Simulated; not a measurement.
# Ge2Ti2Y2, PBEsol: a self-consistent calculation at fixed positions

Program: an electronic-structure code (development build), plane waves with its own PAW datasets. The cell is strained, with displaced atoms. It was generated, and needn't be a real material.

## Input

Lengths are in Å, energies in eV and positions fractional. Keys for the starting density, mixing and convergence are left out.

```yaml
crystal:
  lattice:
    - [0.007361, 4.09757, -0.003422]
    - [4.082752, 0.007361, -0.002402]
    - [2.049582, 2.058913, -7.724474]
  atoms:
    - { symbol: Ge, position: [0.154916, 0.156381, 0.751331] }
    - { symbol: Ge, position: [0.944355, 0.874557, 0.251676] }
    - { symbol: Ti, position: [0.477256, 0.057436, 0.024337] }
    - { symbol: Ti, position: [0.013627, 0.573081, 0.025334] }
    - { symbol: "Y", position: [0.277788, 0.403151, 0.333794] }
    - { symbol: "Y", position: [0.661483, 0.706813, 0.658143] }
kpoints:
  mp_grid: { grid: [5, 5, 3], shift: [0.0, 0.0, 0.5] }
magnetization:
  spin_polarized: false
scf:
  occupations: { method: fermi_dirac }
  lower_state_search: "off"
hamiltonian:
  pseudopotentials: { kind: paw }
  xc: pbesol
basis:
  ecutwfc: 420
```

## Result

- Free energy: -21047.5998 eV per cell, -3507.9333 eV per atom (its zero depends on the PAW datasets)
- Energy extrapolated to zero smearing: -21047.4768 eV per cell
- Valence electrons: 74
- k-points at the start of the run: 38
- Spin: not polarised

Electrons near each atom are the smooth valence density's integral over a sphere (radii in Å: Ge 1.40, Ti 1.40, Y 1.40). The spheres may overlap, only waves up to 11 Å⁻¹ are summed, and the values aren't ionic charges.

| Atom | Electrons |
|---|---|
| Ge 1 | 13.05 |
| Ge 2 | 13.43 |
| Ti 3 | 10.91 |
| Ti 4 | 10.94 |
| Y 5 | 9.09 |
| Y 6 | 8.86 |

Long-wave Fourier components of the smooth valence density, as its integral over the cell times exp(-iG·r), in electrons:

| h k l | d, Å | Re | Im |
|---|---|---|---|
| 0 0 1 | 7.721 | 11.6 | -3.70 |
| 1 0 1 | 3.962 | 4.41 | -8.23 |
| 1 0 0 | 3.959 | 12.0 | -8.49 |
| 0 1 1 | 3.948 | 12.5 | 0.77 |
| 0 1 0 | 3.946 | 6.80 | 2.16 |
| 0 0 2 | 3.861 | -11.8 | -5.26 |
| 1 0 2 | 3.208 | -4.83 | 6.13 |
| 1 0 -1 | 3.203 | -0.64 | 3.86 |
| 0 1 2 | 3.201 | -1.53 | -1.07 |
| 0 1 -1 | 3.197 | -5.02 | -1.99 |
| 1 1 1 | 2.897 | 15.4 | -1.95 |
| 1 -1 0 | 2.887 | 13.7 | -5.07 |
| 1 1 2 | 2.715 | -15.0 | 9.03 |
| 1 1 0 | 2.711 | -16.8 | 5.60 |

This state isn't known to be the ground state.
